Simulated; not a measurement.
# Cs2Au2F2, a composed functional: a self-consistent calculation at fixed positions

Program: an electronic-structure code (development build), plane waves with its own PAW datasets. The cell is a known structure type with other elements put in, then strained and with its atoms displaced. It was generated, and needn't be a real material.

## Input

Lengths are in Å, energies in eV and positions fractional. Keys for the starting density, mixing and convergence are left out.

```yaml
crystal:
  lattice:
    - [5.582566, -0.000352, 0.000489]
    - [-0.000302, 4.78778, -0.000995]
    - [0.000565, -0.00134, 6.445631]
  atoms:
    - { symbol: Cs, position: [0.265705, 0.52132, 0.724214] }
    - { symbol: Cs, position: [0.733766, 0.50387, 0.263835] }
    - { symbol: Au, position: [0.051869, 0.966774, 0.955136] }
    - { symbol: Au, position: [0.51553, 0.056067, 0.009476] }
    - { symbol: F, position: [0.24344, 0.934921, 0.292761] }
    - { symbol: F, position: [0.709716, 0.070808, 0.734386] }
kpoints:
  mp_grid: { grid: [3, 4, 3], shift: [0.0, 0.5, 0.0] }
magnetization:
  spin_polarized: false
scf:
  occupations: { method: fermi_dirac, width: 0.0208 }
  lower_state_search: "off"
hamiltonian:
  pseudopotentials: { kind: paw }
  xc:
    exchange: { pbe: { weight: 1.0, kappa: 0.824, mu: 0.2659 } }
    correlation: pbesol
basis:
  ecutwfc: 420
```

## Result

- Free energy: -39556.9499 eV per cell, -6592.8250 eV per atom (its zero depends on the PAW datasets)
- Energy extrapolated to zero smearing: -39556.9499 eV per cell
- Valence electrons: 70
- k-points at the start of the run: 18
- Spin: not polarised

Electrons near each atom are the smooth valence density's integral over a sphere (radii in Å: Cs 1.40, Au 1.40, F 0.96). The spheres may overlap, only waves up to 11 Å⁻¹ are summed, and the values aren't ionic charges.

| Atom | Electrons |
|---|---|
| Cs 1 | 6.74 |
| Cs 2 | 6.70 |
| Au 3 | 17.87 |
| Au 4 | 17.87 |
| F 5 | 6.62 |
| F 6 | 6.66 |

Long-wave Fourier components of the smooth valence density, as its integral over the cell times exp(-iG·r), in electrons:

| h k l | d, Å | Re | Im |
|---|---|---|---|
| 0 0 1 | 6.446 | 29.1 | 3.83 |
| 1 0 0 | 5.583 | -3.33 | -4.04 |
| 0 1 0 | 4.788 | 30.7 | -1.44 |
| 1 0 1 | 4.220 | -1.83 | 1.33 |
| 1 0 -1 | 4.220 | -0.01 | -4.67 |
| 0 1 -1 | 3.844 | 21.9 | -5.69 |
| 0 1 1 | 3.843 | 28.7 | 0.64 |
| 1 -1 0 | 3.635 | -7.03 | -11.4 |
| 1 1 0 | 3.634 | 6.41 | 4.64 |
| 0 0 2 | 3.223 | 5.81 | 6.47 |
| 1 -1 1 | 3.167 | -15.1 | -6.88 |
| 1 1 -1 | 3.166 | 15.9 | 1.27 |
| 1 1 1 | 3.165 | -16.4 | 7.79 |
| 1 -1 -1 | 3.165 | 13.5 | -9.93 |

This state isn't known to be the ground state.
